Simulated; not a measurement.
# Rb4O6Tb2F, a composed functional: a self-consistent calculation at fixed positions

Program: an electronic-structure code (development build), plane waves with its own PAW datasets. The cell is a crystal's, with a point defect. It was generated, and needn't be a real material.

## Input

Lengths are in Å, energies in eV and positions fractional. Keys for the starting density, mixing and convergence are left out.

```yaml
crystal:
  lattice:
    - [5.565858, 3.73588, 0.001287]
    - [5.571202, -3.74377, -0.01964]
    - [0.01026, -0.017272, -6.159396]
  atoms:
    - { symbol: Rb, position: [0.488476, 0.193617, 0.760194] }
    - { symbol: Rb, position: [0.530944, 0.810696, 0.259132] }
    - { symbol: Rb, position: [0.801472, 0.5268, 0.755967] }
    - { symbol: Rb, position: [0.203634, 0.471943, 0.252879] }
    - { symbol: O, position: [0.336316, 0.663721, 0.848639] }
    - { symbol: O, position: [0.639379, 0.356544, 0.340439] }
    - { symbol: O, position: [0.12519, 0.140393, 0.013279] }
    - { symbol: O, position: [0.865348, 0.861346, 0.50987] }
    - { symbol: O, position: [0.858536, 0.870097, 0.010249] }
    - { symbol: O, position: [0.14546, 0.115944, 0.506534] }
    - { symbol: Tb, position: [0.087138, 0.92115, 0.750572] }
    - { symbol: Tb, position: [0.916291, 0.095822, 0.247548] }
    - { symbol: F, position: [0.832069, 0.451261, 0.351112] }
kpoints:
  mp_grid: { grid: [3, 3, 3], shift: [0.0, 0.0, 0.0] }
magnetization:
  spin_polarized: false
scf:
  occupations: { method: gaussian, width: 0.0535 }
  lower_state_search: "off"
hamiltonian:
  pseudopotentials: { kind: paw }
  xc: { exchange: { pbe: 0.37, slater: 0.63 }, correlation: pbe }
basis:
  ecutwfc: 420
```

## Result

- Free energy: -36365.4933 eV per cell, -2797.3456 eV per atom (its zero depends on the PAW datasets)
- Energy extrapolated to zero smearing: -36365.4240 eV per cell
- Valence electrons: 117
- k-points at the start of the run: 14
- Spin: not polarised

Electrons near each atom are the smooth valence density's integral over a sphere (radii in Å: Rb 1.40, O 0.95, Tb 1.40, F 0.96). The spheres may overlap, only waves up to 11 Å⁻¹ are summed, and the values aren't ionic charges.

| Atom | Electrons |
|---|---|
| Rb 1 | 7.45 |
| Rb 2 | 7.49 |
| Rb 3 | 7.47 |
| Rb 4 | 7.47 |
| O 5 | 5.54 |
| O 6 | 5.50 |
| O 7 | 5.56 |
| O 8 | 5.49 |
| O 9 | 5.50 |
| O 10 | 5.55 |
| Tb 11 | 17.31 |
| Tb 12 | 17.23 |
| F 13 | 6.67 |

Long-wave Fourier components of the smooth valence density, as its integral over the cell times exp(-iG·r), in electrons:

| h k l | d, Å | Re | Im |
|---|---|---|---|
| 0 1 0 | 6.213 | 21.8 | -2.70 |
| 1 0 0 | 6.205 | 30.0 | 5.83 |
| 0 0 1 | 6.159 | -3.13 | -5.69 |
| 1 1 0 | 5.569 | 26.1 | -7.77 |
| 0 1 1 | 4.388 | -11.6 | 10.4 |
| 1 0 -1 | 4.378 | -17.5 | -5.11 |
| 1 0 1 | 4.365 | 15.4 | -9.37 |
| 0 1 -1 | 4.360 | 18.4 | -1.15 |
| 1 1 1 | 4.138 | -3.85 | 5.53 |
| 1 1 -1 | 4.124 | 6.33 | 2.11 |
| 1 -1 0 | 3.740 | 21.3 | -3.84 |
| 1 2 0 | 3.327 | 11.4 | 2.22 |
| 2 1 0 | 3.323 | 16.2 | -7.53 |
| 1 -1 -1 | 3.205 | -27.4 | 5.84 |

This state isn't known to be the ground state.
